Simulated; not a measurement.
# Mn2S2, r2SCAN with spin-orbit coupling: a self-consistent calculation at fixed positions

Program: an electronic-structure code (development build), plane waves with its own PAW datasets. The cell is strained, with displaced atoms. It was generated, and needn't be a real material.

## Input

Lengths are in Å, energies in eV and positions fractional. Keys for the starting density, mixing and convergence are left out.

```yaml
crystal:
  lattice:
    - [-2.6262, 0.076911, 2.563997]
    - [2.490652, 0.029405, 2.428449]
    - [-0.047506, 5.242155, 0.106316]
  atoms:
    - { symbol: Mn, position: [0.031601, 0.92957, 0.946947], spin: 4.5, spin_axis: [-0.00906, 0.99975, 0.02028] }
    - { symbol: Mn, position: [0.507109, 0.538684, 0.489388], spin: -4.5, spin_axis: [-0.00906, 0.99975, 0.02028] }
    - { symbol: S, position: [0.986573, 0.920089, 0.488722] }
    - { symbol: S, position: [0.542985, 0.498161, 0.01754] }
kpoints:
  mp_grid: { grid: [5, 5, 4], shift: [0.5, 0.5, 0.5] }
magnetization:
  noncollinear: true
  spin_orbit: true
scf:
  occupations: { method: fermi_dirac }
hamiltonian:
  pseudopotentials: { kind: paw_fr }
  xc: r2scan
basis:
  ecutwfc: 500
```

## Result

- Free energy: -9620.1956 eV per cell, -2405.0489 eV per atom (its zero depends on the PAW datasets)
- Energy extrapolated to zero smearing: -9620.1932 eV per cell
- Valence electrons: 42
- k-points at the start of the run: 100
- Spin: spinor wavefunctions
- Total spin moment of the cell: about (0.0, 0.0, 0.0) μB

Electrons near each atom are the smooth valence density's integral over a sphere (radii in Å: Mn 1.40, S 1.32). The spheres may overlap, only waves up to 11 Å⁻¹ are summed, and the values aren't ionic charges. The spin moments are the program's own, under a smooth weight round each atom that overlaps its neighbours', so an atom can show some of a neighbour's spin and they needn't add up to the total.

| Atom | Electrons | Spin moment (x, y, z), μB |
|---|---|---|
| Mn 1 | 14.10 | -0.04, 4.08, 0.08 |
| Mn 2 | 14.25 | 0.04, -4.04, -0.08 |
| S 3 | 5.65 | 0.00, -0.17, 0.00 |
| S 4 | 5.55 | 0.00, 0.12, 0.00 |

Long-wave Fourier components of the smooth valence density, as its integral over the cell times exp(-iG·r), in electrons:

| h k l | d, Å | Re | Im |
|---|---|---|---|
| 0 0 1 | 5.238 | -0.70 | 2.53 |
| 1 0 0 | 3.667 | -0.09 | -0.47 |
| 0 1 0 | 3.477 | -1.18 | 9.12 |
| 1 0 1 | 3.065 | 15.4 | 2.28 |
| 1 0 -1 | 2.946 | 13.8 | -5.98 |
| 0 1 1 | 2.920 | 12.5 | 4.21 |
| 0 1 -1 | 2.874 | 14.9 | -3.38 |
| 0 0 2 | 2.619 | 20.8 | 6.98 |
| 1 -1 0 | 2.555 | 20.2 | -5.04 |
| 1 1 0 | 2.492 | 20.8 | 0.14 |
| 1 -1 1 | 2.312 | -0.13 | -4.93 |
| 1 1 1 | 2.287 | -1.00 | 5.24 |
| 1 -1 -1 | 2.282 | -3.56 | -7.80 |
| 1 1 -1 | 2.216 | 0.64 | 1.35 |

This state isn't known to be the ground state.
